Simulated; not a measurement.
# Be2K2F8Pb, a composed functional: a self-consistent calculation at fixed positions

Program: an electronic-structure code (development build), plane waves with its own PAW datasets. The cell is strained, with displaced atoms. It was generated, and needn't be a real material.

## Input

Lengths are in Å, energies in eV and positions fractional. Keys for the starting density, mixing and convergence are left out.

```yaml
crystal:
  lattice:
    - [5.490978, 0.073105, -0.002402]
    - [-2.682179, 4.811565, 0.090178]
    - [-2.727395, 1.708185, 7.242324]
  atoms:
    - { symbol: Be, position: [0.408102, 0.575061, 0.222677] }
    - { symbol: Be, position: [0.599232, 0.401845, 0.773536] }
    - { symbol: K, position: [0.21718, 0.787825, 0.620227] }
    - { symbol: K, position: [0.792736, 0.201568, 0.382046] }
    - { symbol: F, position: [0.325578, 0.673048, 0.988488] }
    - { symbol: F, position: [0.678603, 0.330749, 0.015133] }
    - { symbol: Pb, position: [0.997835, 0.998957, 0.99525] }
    - { symbol: F, position: [0.279625, 0.710701, 0.299728] }
    - { symbol: F, position: [0.284927, 0.272136, 0.290749] }
    - { symbol: F, position: [0.731642, 0.731345, 0.284428] }
    - { symbol: F, position: [0.714166, 0.288642, 0.696902] }
    - { symbol: F, position: [0.266685, 0.277999, 0.70683] }
    - { symbol: F, position: [0.724991, 0.741886, 0.696039] }
kpoints:
  mp_grid: { grid: [4, 4, 3], shift: [0.0, 0.0, 0.0] }
magnetization:
  spin_polarized: false
scf:
  occupations: { method: tetrahedron }
  lower_state_search: "off"
hamiltonian:
  pseudopotentials: { kind: paw }
  xc: { exchange: { rpbe: 0.39, pbe: 0.61 }, correlation: lyp }
basis:
  ecutwfc: 420
```

## Result

- Free energy: -21662.7600 eV per cell, -1666.3662 eV per atom (its zero depends on the PAW datasets)
- Valence electrons: 92
- k-points at the start of the run: 26
- Spin: not polarised

Electrons near each atom are the smooth valence density's integral over a sphere (radii in Å: Be 1.31, K 1.40, F 0.96, Pb 1.40). The spheres may overlap, only waves up to 11 Å⁻¹ are summed, and the values aren't ionic charges.

| Atom | Electrons |
|---|---|
| Be 1 | 5.78 |
| Be 2 | 5.38 |
| K 3 | 7.83 |
| K 4 | 7.83 |
| F 5 | 6.70 |
| F 6 | 6.69 |
| Pb 7 | 11.57 |
| F 8 | 6.74 |
| F 9 | 6.79 |
| F 10 | 6.75 |
| F 11 | 6.79 |
| F 12 | 6.74 |
| F 13 | 6.74 |

Long-wave Fourier components of the smooth valence density, as its integral over the cell times exp(-iG·r), in electrons:

| h k l | d, Å | Re | Im |
|---|---|---|---|
| 0 0 1 | 7.208 | 2.93 | -0.04 |
| 1 0 0 | 4.732 | -0.52 | 0.15 |
| 0 1 0 | 4.691 | -0.31 | 0.29 |
| 1 -1 -1 | 4.633 | -0.82 | -0.36 |
| 0 1 1 | 4.482 | 6.00 | 0.45 |
| 1 0 -1 | 4.384 | 6.36 | -0.46 |
| 1 -1 0 | 4.298 | 5.65 | 1.17 |
| 1 0 1 | 3.632 | -0.07 | 0.25 |
| 0 0 2 | 3.604 | -10.0 | -1.40 |
| 1 -1 -2 | 3.591 | -2.09 | 0.23 |
| 0 1 -1 | 3.545 | -1.20 | -0.34 |
| 0 1 2 | 3.286 | 11.6 | 1.15 |
| 1 0 -2 | 3.196 | 9.68 | -0.45 |
| 1 -1 1 | 3.160 | 12.2 | -0.62 |

This state isn't known to be the ground state.
